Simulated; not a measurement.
# Al8Ce4, PBE: a self-consistent calculation at fixed positions

Program: an electronic-structure code (development build), plane waves with its own PAW datasets. The cell matches entry 1540243 of the Crystallography Open Database, at 1.024 times its volume per atom.

## Input

Lengths are in Å, energies in eV and positions fractional. Keys for the starting density, mixing and convergence are left out.

```yaml
crystal:
  lattice:
    - [0.0, 8.11280817, 8.11280817]
    - [4.05640409, 0.0, 4.05640409]
    - [4.05640409, 4.05640409, 0.0]
  atoms:
    - { symbol: Al, position: [0.3125, 0.625, 0.625] }
    - { symbol: Al, position: [0.8125, 0.625, 0.625] }
    - { symbol: Al, position: [0.0625, 0.625, 0.625] }
    - { symbol: Al, position: [0.5625, 0.625, 0.625] }
    - { symbol: Al, position: [0.3125, 0.625, 0.125] }
    - { symbol: Al, position: [0.8125, 0.625, 0.125] }
    - { symbol: Al, position: [0.3125, 0.125, 0.625] }
    - { symbol: Al, position: [0.8125, 0.125, 0.625] }
    - { symbol: Ce, position: [0.0, 0.0, 0.0] }
    - { symbol: Ce, position: [0.5, 0.0, 0.0] }
    - { symbol: Ce, position: [0.125, 0.25, 0.25] }
    - { symbol: Ce, position: [0.625, 0.25, 0.25] }
kpoints:
  mp_grid: { grid: [2, 4, 4], shift: [0.0, 0.0, 0.0] }
magnetization:
  spin_polarized: true
scf:
  occupations: { method: fermi_dirac, width: 0.0105 }
hamiltonian:
  pseudopotentials: { kind: paw }
  xc: pbe
basis:
  ecutwfc: 420
```

## Result

- Free energy: -30607.7323 eV per cell, -2550.6444 eV per atom (its zero depends on the PAW datasets)
- Energy extrapolated to zero smearing: -30607.7270 eV per cell
- Valence electrons: 72
- k-points at the start of the run: 8
- Spin: collinear
- Total spin moment of the cell: about 4.8 μB

Electrons near each atom are the smooth valence density's integral over a sphere (radii in Å: Al 1.40, Ce 1.40). The spheres may overlap, only waves up to 11 Å⁻¹ are summed, and the values aren't ionic charges. The spin moments are the program's own, from other spheres that don't overlap.

| Atom | Electrons | Spin moment, μB |
|---|---|---|
| Al 1 | 2.05 | 0.02 |
| Al 2 | 2.05 | 0.02 |
| Al 3 | 2.05 | 0.02 |
| Al 4 | 2.05 | 0.02 |
| Al 5 | 2.05 | 0.02 |
| Al 6 | 2.05 | 0.02 |
| Al 7 | 2.05 | 0.02 |
| Al 8 | 2.05 | 0.02 |
| Ce 9 | 9.37 | 0.95 |
| Ce 10 | 9.37 | 0.95 |
| Ce 11 | 9.37 | 0.95 |
| Ce 12 | 9.37 | 0.95 |

Long-wave Fourier components of the smooth valence density, as its integral over the cell times exp(-iG·r), in electrons:

| h k l | d, Å | Re | Im |
|---|---|---|---|
| 0 1 0 | 4.684 | 11.2 | -11.2 |
| 2 1 1 | 4.684 | 11.2 | 11.2 |
| 0 0 1 | 4.684 | 11.2 | -11.2 |
| 2 0 0 | 4.684 | 11.2 | -11.2 |
| 0 1 -1 | 2.868 | 16.6 | 0.00 |
| 2 1 2 | 2.868 | 16.6 | 0.00 |
| 2 2 1 | 2.868 | 16.6 | 0.00 |
| 2 -1 0 | 2.868 | 16.6 | 0.00 |
| 4 1 1 | 2.868 | 16.6 | 0.00 |
| 2 0 -1 | 2.868 | 16.6 | 0.00 |
| 2 2 2 | 2.446 | 6.27 | -6.27 |
| 2 0 2 | 2.446 | 6.27 | 6.27 |
| 2 2 0 | 2.446 | 6.27 | 6.27 |
| 0 2 1 | 2.446 | 6.27 | 6.27 |

This state isn't known to be the ground state. An open f shell has many self-consistent states, and a run often ends in a higher one.
